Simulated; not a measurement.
# Pb4O2F2Cl2, PBE: a self-consistent calculation at fixed positions

Program: an electronic-structure code (development build), plane waves with its own PAW datasets. The cell matches entry 9012903 of the Crystallography Open Database, at 1.035 times its volume per atom.

## Input

Lengths are in Å, energies in eV and positions fractional. Keys for the starting density, mixing and convergence are left out.

```yaml
crystal:
  lattice:
    - [-5.787724, 0.0, 0.0]
    - [0.0, -5.792579, 0.0]
    - [0.0, 2.896289, 6.342413]
  atoms:
    - { symbol: Pb, position: [0.77954, 0.89651, 0.29302] }
    - { symbol: Pb, position: [0.22046, 0.39651, 0.29302] }
    - { symbol: Pb, position: [0.77954, 0.60349, 0.70698] }
    - { symbol: Pb, position: [0.22046, 0.10349, 0.70698] }
    - { symbol: O, position: [0.0, 0.25, 0.5] }
    - { symbol: O, position: [0.0, 0.75, 0.5] }
    - { symbol: F, position: [0.5, 0.25, 0.5] }
    - { symbol: F, position: [0.5, 0.75, 0.5] }
    - { symbol: Cl, position: [0.7773, 0.25, 0.0] }
    - { symbol: Cl, position: [0.2227, 0.75, 0.0] }
kpoints:
  mp_grid: { grid: [3, 4, 3], shift: [0.0, 0.0, 0.0] }
magnetization:
  spin_polarized: false
scf:
  occupations: { method: fermi_dirac, width: 0.0317 }
  lower_state_search: "off"
hamiltonian:
  pseudopotentials: { kind: paw }
  xc: pbe
basis:
  ecutwfc: 420
```

## Result

- Free energy: -52541.4327 eV per cell, -5254.1433 eV per atom (its zero depends on the PAW datasets)
- Energy extrapolated to zero smearing: -52541.4327 eV per cell
- Valence electrons: 96
- k-points at the start of the run: 14
- Spin: not polarised

Electrons near each atom are the smooth valence density's integral over a sphere (radii in Å: Pb 1.40, O 0.95, F 0.96, Cl 1.28). The spheres may overlap, only waves up to 11 Å⁻¹ are summed, and the values aren't ionic charges.

| Atom | Electrons |
|---|---|
| Pb 1 | 11.84 |
| Pb 2 | 11.84 |
| Pb 3 | 11.84 |
| Pb 4 | 11.84 |
| O 5 | 5.63 |
| O 6 | 5.63 |
| F 7 | 6.67 |
| F 8 | 6.67 |
| Cl 9 | 6.17 |
| Cl 10 | 6.17 |

Long-wave Fourier components of the smooth valence density, as its integral over the cell times exp(-iG·r), in electrons:

| h k l | d, Å | Re | Im |
|---|---|---|---|
| 0 0 1 | 6.342 | -25.0 | 0.00 |
| 1 0 0 | 5.788 | 8.42 | 0.00 |
| 1 0 1 | 4.275 | 1.69 | 0.00 |
| 1 0 -1 | 4.275 | 1.69 | 0.00 |
| 1 1 0 | 3.896 | -12.8 | 0.00 |
| 1 1 -1 | 3.896 | -12.8 | 0.00 |
| 1 -1 0 | 3.896 | 12.8 | 0.00 |
| 1 -1 1 | 3.896 | 12.8 | 0.00 |
| 0 0 2 | 3.171 | 1.22 | 0.00 |
| 1 1 1 | 2.941 | 33.4 | 0.00 |
| 1 1 -2 | 2.941 | 33.4 | 0.00 |
| 1 -1 2 | 2.941 | -33.4 | 0.00 |
| 1 -1 -1 | 2.941 | -33.4 | 0.00 |
| 0 2 -1 | 2.896 | -15.9 | 0.00 |

This state isn't known to be the ground state.
